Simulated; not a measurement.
# ZnBr2, a composed functional: a self-consistent calculation at fixed positions

Program: an electronic-structure code (development build), plane waves with its own PAW datasets. The cell matches entry 9009135 of the Crystallography Open Database, at 0.985 times its volume per atom.

## Input

Lengths are in Å, energies in eV and positions fractional. Keys for the starting density, mixing and convergence are left out.

```yaml
crystal:
  lattice:
    - [3.899743, 0.0, 0.0]
    - [-1.949872, 3.377277, 0.0]
    - [0.0, -2.251515, 6.211067]
  atoms:
    - { symbol: Zn, position: [0.0, 0.0, 0.0] }
    - { symbol: Br, position: [0.25, 0.5, 0.75] }
    - { symbol: Br, position: [0.75, 0.5, 0.25] }
kpoints:
  mp_grid: { grid: [5, 6, 3], shift: [0.0, 0.0, 0.0] }
magnetization:
  spin_polarized: false
scf:
  occupations: { method: fermi_dirac }
  lower_state_search: "off"
hamiltonian:
  pseudopotentials: { kind: paw }
  xc: { exchange: pbe, correlation: lyp }
basis:
  ecutwfc: 420
```

## Result

- Free energy: -8887.8292 eV per cell, -2962.6097 eV per atom (its zero depends on the PAW datasets)
- Energy extrapolated to zero smearing: -8887.8292 eV per cell
- Valence electrons: 26
- k-points at the start of the run: 46
- Spin: not polarised

Electrons near each atom are the smooth valence density's integral over a sphere (radii in Å: Zn 1.40, Br 1.40). The spheres may overlap, only waves up to 11 Å⁻¹ are summed, and the values aren't ionic charges.

| Atom | Electrons |
|---|---|
| Zn 1 | 10.87 |
| Br 2 | 6.03 |
| Br 3 | 6.03 |

Long-wave Fourier components of the smooth valence density, as its integral over the cell times exp(-iG·r), in electrons:

| h k l | d, Å | Re | Im |
|---|---|---|---|
| 0 0 1 | 6.211 | 10.7 | 0.00 |
| 0 1 -1 | 3.323 | 8.77 | 0.00 |
| 1 0 0 | 3.323 | 8.77 | 0.00 |
| 1 -1 0 | 3.323 | 8.77 | 0.00 |
| 1 0 -1 | 3.175 | 2.29 | 0.00 |
| 1 -1 1 | 3.175 | 2.29 | 0.00 |
| 0 1 0 | 3.175 | 2.29 | 0.00 |
| 0 0 2 | 3.106 | 2.47 | 0.00 |
| 0 1 -2 | 2.734 | 12.7 | 0.00 |
| 1 0 1 | 2.734 | 12.7 | 0.00 |
| 1 -1 -1 | 2.734 | 12.7 | 0.00 |
| 1 -1 2 | 2.502 | 7.46 | 0.00 |
| 0 1 1 | 2.502 | 7.46 | 0.00 |
| 1 0 -2 | 2.502 | 7.46 | 0.00 |

This state isn't known to be the ground state.
